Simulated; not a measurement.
# Mo2Co6, PBE +U: a self-consistent calculation at fixed positions

Program: an electronic-structure code (development build), plane waves with its own PAW datasets. The cell is a known structure type with other elements put in, then strained and with its atoms displaced. It was generated, and needn't be a real material.

## Input

Lengths are in Å, energies in eV and positions fractional. Keys for the starting density, mixing and convergence are left out.

```yaml
crystal:
  lattice:
    - [2.570931, 4.423509, 0.012246]
    - [-2.573018, 4.424714, 0.000251]
    - [0.009564, 0.005753, 4.055635]
  atoms:
    - { symbol: Mo, position: [0.360213, 0.341274, 0.249339] }
    - { symbol: Mo, position: [0.67045, 0.649282, 0.7384] }
    - { symbol: Co, position: [0.845013, 0.835301, 0.287205] }
    - { symbol: Co, position: [0.181514, 0.676054, 0.75977] }
    - { symbol: Co, position: [0.316288, 0.836265, 0.235827] }
    - { symbol: Co, position: [0.155455, 0.184611, 0.728011] }
    - { symbol: Co, position: [0.866939, 0.303716, 0.217242] }
    - { symbol: Co, position: [0.706057, 0.136835, 0.773734] }
kpoints:
  mp_grid: { grid: [4, 4, 5], shift: [0.0, 0.0, 0.5] }
magnetization:
  spin_polarized: false
scf:
  occupations: { method: fermi_dirac }
  lower_state_search: "off"
hamiltonian:
  pseudopotentials: { kind: paw }
  xc: pbe
  hubbard:
    projectors: all-electron-ortho-atomic
    sites: [{ species: Co, l: d, u_eff: 6.64 }]
basis:
  ecutwfc: 420
```

## Result

- Free energy: -40637.3051 eV per cell, -5079.6631 eV per atom (its zero depends on the PAW datasets)
- Energy extrapolated to zero smearing: -40637.2293 eV per cell
- Valence electrons: 130
- k-points at the start of the run: 42
- Spin: not polarised

Electrons near each atom are the smooth valence density's integral over a sphere (radii in Å: Mo 1.40, Co 1.39). The spheres may overlap, only waves up to 11 Å⁻¹ are summed, and the values aren't ionic charges.

| Atom | Electrons |
|---|---|
| Mo 1 | 12.86 |
| Mo 2 | 12.85 |
| Co 3 | 17.22 |
| Co 4 | 17.33 |
| Co 5 | 17.26 |
| Co 6 | 17.24 |
| Co 7 | 17.30 |
| Co 8 | 17.30 |

Eigenvalues of the Hubbard occupation matrices (for one spin):

- Co 3 3d: 0.65 0.78 0.85 0.86 0.90
- Co 4 3d: 0.60 0.80 0.85 0.87 0.90
- Co 5 3d: 0.54 0.81 0.85 0.88 0.91
- Co 6 3d: 0.60 0.80 0.84 0.87 0.90
- Co 7 3d: 0.58 0.79 0.86 0.88 0.91
- Co 8 3d: 0.58 0.80 0.86 0.87 0.90

Long-wave Fourier components of the smooth valence density, as its integral over the cell times exp(-iG·r), in electrons:

| h k l | d, Å | Re | Im |
|---|---|---|---|
| 0 1 0 | 4.448 | 7.33 | -0.47 |
| 1 0 0 | 4.446 | 11.0 | -0.65 |
| 1 1 0 | 4.424 | 11.2 | 0.21 |
| 0 0 1 | 4.056 | 1.25 | 0.41 |
| 1 0 1 | 3.005 | 3.88 | 0.47 |
| 0 1 -1 | 3.001 | -8.18 | -2.09 |
| 1 1 1 | 2.994 | 0.21 | -2.49 |
| 0 1 1 | 2.993 | 5.63 | -5.17 |
| 1 0 -1 | 2.988 | -6.49 | 0.52 |
| 1 1 -1 | 2.985 | 11.4 | -0.87 |
| 1 -1 0 | 2.572 | -8.75 | 8.16 |
| 1 2 0 | 2.559 | -10.4 | 5.35 |
| 2 1 0 | 2.558 | -10.8 | -4.80 |
| 0 2 0 | 2.224 | -36.7 | -1.64 |

This state isn't known to be the ground state.
